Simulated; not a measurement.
# Sr12S11C, r2SCAN: a self-consistent calculation at fixed positions

Program: an electronic-structure code (development build), plane waves with its own PAW datasets. The cell is a crystal's, with a point defect. It was generated, and needn't be a real material.

## Input

Lengths are in Å, energies in eV and positions fractional. Keys for the starting density, mixing and convergence are left out.

```yaml
crystal:
  lattice:
    - [0.0, 6.01794091, 6.01794091]
    - [6.01794091, 0.0, 6.01794091]
    - [9.02691137, 9.02691137, 0.0]
  atoms:
    - { symbol: Sr, position: [0.0, 0.0, 0.0] }
    - { symbol: Sr, position: [0.0, 0.0, 0.333333333] }
    - { symbol: Sr, position: [0.00784232, 0.00784232, 0.661438453] }
    - { symbol: Sr, position: [0.00784232, 0.49215768, 0.005228213] }
    - { symbol: Sr, position: [0.0, 0.5, 0.333333333] }
    - { symbol: Sr, position: [0.00784232, 0.49215768, 0.661438453] }
    - { symbol: Sr, position: [0.49215768, 0.00784232, 0.005228213] }
    - { symbol: Sr, position: [0.5, 0.0, 0.333333333] }
    - { symbol: Sr, position: [0.49215768, 0.00784232, 0.661438453] }
    - { symbol: Sr, position: [0.49215768, 0.49215768, 0.005228213] }
    - { symbol: Sr, position: [0.5, 0.5, 0.333333333] }
    - { symbol: Sr, position: [0.5, 0.5, 0.666666667] }
    - { symbol: S, position: [0.25, 0.25, 0.166666667] }
    - { symbol: S, position: [0.25, 0.25, 0.5] }
    - { symbol: S, position: [0.25, 0.25, 0.833333333] }
    - { symbol: S, position: [0.25, 0.75, 0.166666667] }
    - { symbol: S, position: [0.25, 0.75, 0.5] }
    - { symbol: S, position: [0.25, 0.75, 0.833333333] }
    - { symbol: S, position: [0.75, 0.25, 0.166666667] }
    - { symbol: S, position: [0.75, 0.25, 0.5] }
    - { symbol: S, position: [0.75, 0.25, 0.833333333] }
    - { symbol: S, position: [0.75, 0.75, 0.166666667] }
    - { symbol: S, position: [0.75, 0.75, 0.5] }
    - { symbol: C, position: [0.75, 0.75, 0.833333333], spin: 2.0 }
kpoints:
  mp_grid: { grid: [3, 3, 2], shift: [0.0, 0.0, 0.0] }
magnetization:
  spin_polarized: true
scf:
  occupations: { method: fermi_dirac, width: 0.0284 }
hamiltonian:
  pseudopotentials: { kind: paw }
  xc: r2scan
basis:
  ecutwfc: 500
```

## Result

- Free energy: -52928.1705 eV per cell, -2205.3404 eV per atom (its zero depends on the PAW datasets)
- Energy extrapolated to zero smearing: -52928.1705 eV per cell
- Valence electrons: 190
- k-points at the start of the run: 8
- Spin: collinear
- Total spin moment of the cell: about 2.0 μB

Electrons near each atom are the smooth valence density's integral over a sphere (radii in Å: Sr 1.40, S 1.32, C 1.06). The spheres may overlap, only waves up to 11 Å⁻¹ are summed, and the values aren't ionic charges. The spin moments are the program's own, from other spheres that don't overlap.

| Atom | Electrons | Spin moment, μB |
|---|---|---|
| Sr 1 | 8.02 | 0.00 |
| Sr 2 | 8.03 | 0.00 |
| Sr 3 | 8.03 | 0.00 |
| Sr 4 | 8.02 | 0.02 |
| Sr 5 | 8.03 | 0.00 |
| Sr 6 | 8.02 | 0.02 |
| Sr 7 | 8.02 | 0.02 |
| Sr 8 | 8.03 | 0.00 |
| Sr 9 | 8.02 | 0.02 |
| Sr 10 | 8.03 | 0.00 |
| Sr 11 | 8.03 | 0.00 |
| Sr 12 | 8.02 | 0.00 |
| S 13 | 5.43 | 0.00 |
| S 14 | 5.43 | 0.00 |
| S 15 | 5.39 | 0.01 |
| S 16 | 5.39 | 0.00 |
| S 17 | 5.39 | 0.00 |
| S 18 | 5.39 | 0.01 |
| S 19 | 5.39 | 0.00 |
| S 20 | 5.39 | 0.00 |
| S 21 | 5.39 | 0.01 |
| S 22 | 5.39 | 0.01 |
| S 23 | 5.39 | 0.01 |
| C 24 | 3.23 | 1.46 |

Long-wave Fourier components of the smooth valence density, as its integral over the cell times exp(-iG·r), in electrons:

| h k l | d, Å | Re | Im |
|---|---|---|---|
| 0 0 1 | 10.423 | -1.66 | -2.87 |
| 1 1 1 | 7.370 | 1.72 | 2.97 |
| 0 1 1 | 6.949 | 2.08 | -1.20 |
| 1 0 1 | 6.949 | 2.08 | -1.20 |
| 1 0 0 | 6.949 | 0.00 | -3.89 |
| 0 1 0 | 6.949 | 0.00 | -3.89 |
| 1 1 2 | 6.018 | -1.75 | 3.03 |
| 1 1 0 | 6.018 | 1.48 | 0.00 |
| 0 0 2 | 5.212 | 1.84 | -3.19 |
| 0 1 2 | 5.056 | 0.42 | 0.24 |
| 1 0 2 | 5.056 | 0.42 | 0.24 |
| 1 0 -1 | 5.056 | -2.15 | -1.24 |
| 0 1 -1 | 5.056 | -2.15 | -1.24 |
| 1 1 3 | 4.255 | -0.79 | 0.00 |

This state isn't known to be the ground state.
